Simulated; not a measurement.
# Sb5Ce2, PBE: a self-consistent calculation at fixed positions

Program: an electronic-structure code (development build), plane waves with its own PAW datasets. The cell is a crystal's, with a point defect. It was generated, and needn't be a real material.

## Input

Lengths are in Å, energies in eV and positions fractional. Keys for the starting density, mixing and convergence are left out.

```yaml
crystal:
  lattice:
    - [4.076237, -0.074203, -0.044025]
    - [2.25847, -12.32123, -0.090356]
    - [0.044143, -0.023076, -4.149075]
  atoms:
    - { symbol: Sb, position: [0.006034, 0.86329, 0.271558] }
    - { symbol: Sb, position: [0.841662, 0.128141, 0.756797] }
    - { symbol: Ce, position: [0.068381, 0.651342, 0.695692] }
    - { symbol: Ce, position: [0.752427, 0.328869, 0.214783] }
    - { symbol: Sb, position: [0.328484, 0.145431, 0.262116] }
    - { symbol: Sb, position: [0.194918, 0.39605, 0.773455] }
    - { symbol: Sb, position: [0.643124, 0.590388, 0.264861] }
kpoints:
  mp_grid: { grid: [5, 2, 4], shift: [0.0, 0.0, 0.5] }
magnetization:
  spin_polarized: true
scf:
  occupations: { method: fermi_dirac }
hamiltonian:
  pseudopotentials: { kind: paw }
  xc: pbe
basis:
  ecutwfc: 420
```

## Result

- Free energy: -45574.5750 eV per cell, -6510.6536 eV per atom (its zero depends on the PAW datasets)
- Energy extrapolated to zero smearing: -45574.4166 eV per cell
- Valence electrons: 99
- k-points at the start of the run: 20
- Spin: collinear, with every site's spin moment under 0.01 μB

Electrons near each atom are the smooth valence density's integral over a sphere (radii in Å: Sb 1.40, Ce 1.40). The spheres may overlap, only waves up to 11 Å⁻¹ are summed, and the values aren't ionic charges.

| Atom | Electrons |
|---|---|
| Sb 1 | 12.87 |
| Sb 2 | 13.15 |
| Ce 3 | 9.47 |
| Ce 4 | 9.56 |
| Sb 5 | 13.22 |
| Sb 6 | 13.32 |
| Sb 7 | 13.34 |

Long-wave Fourier components of the smooth valence density, as its integral over the cell times exp(-iG·r), in electrons:

| h k l | d, Å | Re | Im |
|---|---|---|---|
| 0 1 0 | 12.278 | -7.28 | -12.6 |
| 0 2 0 | 6.139 | -4.90 | -12.8 |
| 0 0 1 | 4.148 | -2.08 | -11.3 |
| 0 3 0 | 4.093 | -8.20 | -2.22 |
| 1 1 0 | 4.042 | 3.91 | 6.60 |
| 1 0 0 | 3.995 | 14.7 | 1.33 |
| 0 1 1 | 3.943 | 7.92 | -11.4 |
| 0 1 -1 | 3.917 | -9.75 | 0.51 |
| 1 2 0 | 3.700 | 5.28 | 13.7 |
| 1 -1 0 | 3.596 | 10.4 | -6.60 |
| 0 2 1 | 3.454 | 1.36 | 7.54 |
| 0 2 -1 | 3.420 | -0.66 | 0.73 |
| 1 3 0 | 3.192 | -15.7 | -1.45 |
| 1 -2 0 | 3.081 | -12.7 | -11.6 |

This state isn't known to be the ground state. An open f shell has many self-consistent states, and a run often ends in a higher one.
